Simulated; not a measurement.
# Bi2Au4, a composed functional: a self-consistent calculation at fixed positions

Program: an electronic-structure code (development build), plane waves with its own PAW datasets. The cell is a crystal's, with a point defect. It was generated, and needn't be a real material.

## Input

Lengths are in Å, energies in eV and positions fractional. Keys for the starting density, mixing and convergence are left out.

```yaml
crystal:
  lattice:
    - [0.023198, 3.972519, 4.109195]
    - [3.956468, -0.007845, 4.140238]
    - [3.930316, 3.97741, 0.018307]
  atoms:
    - { symbol: Bi, position: [0.991203, 0.998382, 0.994418] }
    - { symbol: Au, position: [0.242734, 0.181861, 0.31235] }
    - { symbol: Bi, position: [0.633611, 0.631239, 0.613087] }
    - { symbol: Au, position: [0.106826, 0.652874, 0.625121] }
    - { symbol: Au, position: [0.58152, 0.587, 0.175469] }
    - { symbol: Au, position: [0.610763, 0.176869, 0.59725] }
kpoints:
  mp_grid: { grid: [4, 4, 4], shift: [0.5, 0.5, 0.5] }
magnetization:
  spin_polarized: false
scf:
  occupations: { method: fermi_dirac, width: 0.0106 }
  lower_state_search: "off"
hamiltonian:
  pseudopotentials: { kind: paw }
  xc: { exchange: { b88: 0.56, rpbe: 0.44 }, correlation: pbe }
basis:
  ecutwfc: 420
```

## Result

- Free energy: -77568.9333 eV per cell, -12928.1556 eV per atom (its zero depends on the PAW datasets)
- Energy extrapolated to zero smearing: -77568.9327 eV per cell
- Valence electrons: 106
- k-points at the start of the run: 32
- Spin: not polarised

Electrons near each atom are the smooth valence density's integral over a sphere (radii in Å: Bi 1.40, Au 1.40). The spheres may overlap, only waves up to 11 Å⁻¹ are summed, and the values aren't ionic charges.

| Atom | Electrons |
|---|---|
| Bi 1 | 12.69 |
| Au 2 | 17.70 |
| Bi 3 | 12.97 |
| Au 4 | 17.93 |
| Au 5 | 18.05 |
| Au 6 | 18.04 |

Long-wave Fourier components of the smooth valence density, as its integral over the cell times exp(-iG·r), in electrons:

| h k l | d, Å | Re | Im |
|---|---|---|---|
| 0 1 0 | 4.651 | -5.19 | 1.05 |
| 1 1 1 | 4.639 | -13.8 | -8.93 |
| 0 0 1 | 4.611 | -19.6 | -0.64 |
| 1 0 0 | 4.604 | -8.75 | 1.29 |
| 1 1 0 | 4.115 | 7.75 | -0.27 |
| 1 0 1 | 3.979 | -0.50 | 10.4 |
| 0 1 1 | 3.932 | -3.12 | 4.14 |
| 0 1 -1 | 2.865 | 14.2 | 4.72 |
| 1 2 1 | 2.860 | 20.4 | 13.1 |
| 2 1 1 | 2.856 | 21.0 | 7.85 |
| 1 0 -1 | 2.825 | 15.5 | -4.49 |
| 1 -1 0 | 2.798 | 15.1 | -11.1 |
| 1 1 2 | 2.796 | 21.3 | -0.89 |
| 1 2 0 | 2.474 | 5.05 | 16.8 |

This state isn't known to be the ground state.
